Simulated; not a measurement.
# GeSe4LaLi2, a composed functional: a self-consistent calculation at fixed positions

Program: an electronic-structure code (development build), plane waves with its own PAW datasets. The cell is a known structure type with other elements put in, at an estimated volume. It was generated, and needn't be a real material.

## Input

Lengths are in Å, energies in eV and positions fractional. Keys for the starting density, mixing and convergence are left out.

```yaml
crystal:
  lattice:
    - [-3.372837, 3.372837, 3.996157]
    - [3.372837, -3.372837, 3.996157]
    - [3.372837, 3.372837, -3.996157]
  atoms:
    - { symbol: Ge, position: [0.5, 0.5, 0.0] }
    - { symbol: Se, position: [0.14205, 0.53335, 0.0] }
    - { symbol: Se, position: [0.46665, 0.46665, 0.6087] }
    - { symbol: Se, position: [0.53335, 0.14205, 0.0] }
    - { symbol: Se, position: [0.85795, 0.85795, 0.3913] }
    - { symbol: La, position: [0.0, 0.0, 0.0] }
    - { symbol: Li, position: [0.75, 0.25, 0.5] }
    - { symbol: Li, position: [0.25, 0.75, 0.5] }
kpoints:
  mp_grid: { grid: [2, 2, 3], shift: [0, 0, 0] }
magnetization:
  spin_polarized: false
scf:
  occupations: { method: gaussian, width: 0.0153 }
hamiltonian:
  pseudopotentials: { kind: paw }
  xc: { exchange: pbesol, correlation: pbesol, exx: { coeff: 0.39 } }
basis:
  ecutwfc: 420
```

## Result

The hybrid ran on the mesh above. Its free energy and density were then corrected to a 4×4×4 mesh, by adding the change that a PBEsol run showed between the two meshes.

- Free energy: -32681.5483 eV per cell, -4085.1935 eV per atom (its zero depends on the PAW datasets)
- Valence electrons: 95
- k-points at the start of the run: 6
- Spin: not polarised

Electrons near each atom are the smooth valence density's integral over a sphere (radii in Å: Ge 1.40, Se 1.40, La 1.40, Li 1.40). The spheres may overlap, only waves up to 11 Å⁻¹ are summed, and the values aren't ionic charges.

| Atom | Electrons |
|---|---|
| Ge 1 | 13.43 |
| Se 2 | 15.22 |
| Se 3 | 15.22 |
| Se 4 | 15.22 |
| Se 5 | 15.22 |
| La 6 | 8.00 |
| Li 7 | 2.84 |
| Li 8 | 2.84 |

Long-wave Fourier components of the smooth valence density, as its integral over the cell times exp(-iG·r), in electrons:

| h k l | d, Å | Re | Im |
|---|---|---|---|
| 0 1 0 | 5.155 | -14.4 | 0.00 |
| 0 1 -1 | 5.155 | -14.4 | 0.00 |
| 1 0 0 | 5.155 | -14.4 | 0.00 |
| 1 0 -1 | 5.155 | -14.4 | 0.00 |
| 0 0 1 | 4.770 | 20.0 | 0.00 |
| 1 -1 0 | 4.770 | 19.9 | 0.00 |
| 1 1 -1 | 3.996 | -10.6 | 0.00 |
| 1 -1 1 | 3.373 | -17.6 | 0.01 |
| 1 -1 -1 | 3.373 | -17.6 | -0.01 |
| 0 2 -1 | 3.063 | 15.2 | -35.1 |
| 1 1 0 | 3.063 | 15.2 | 35.1 |
| 1 1 -2 | 3.063 | 15.3 | 35.1 |
| 2 0 -1 | 3.063 | 15.2 | -35.1 |
| 0 1 1 | 2.822 | -0.04 | -21.3 |

This state isn't known to be the ground state.
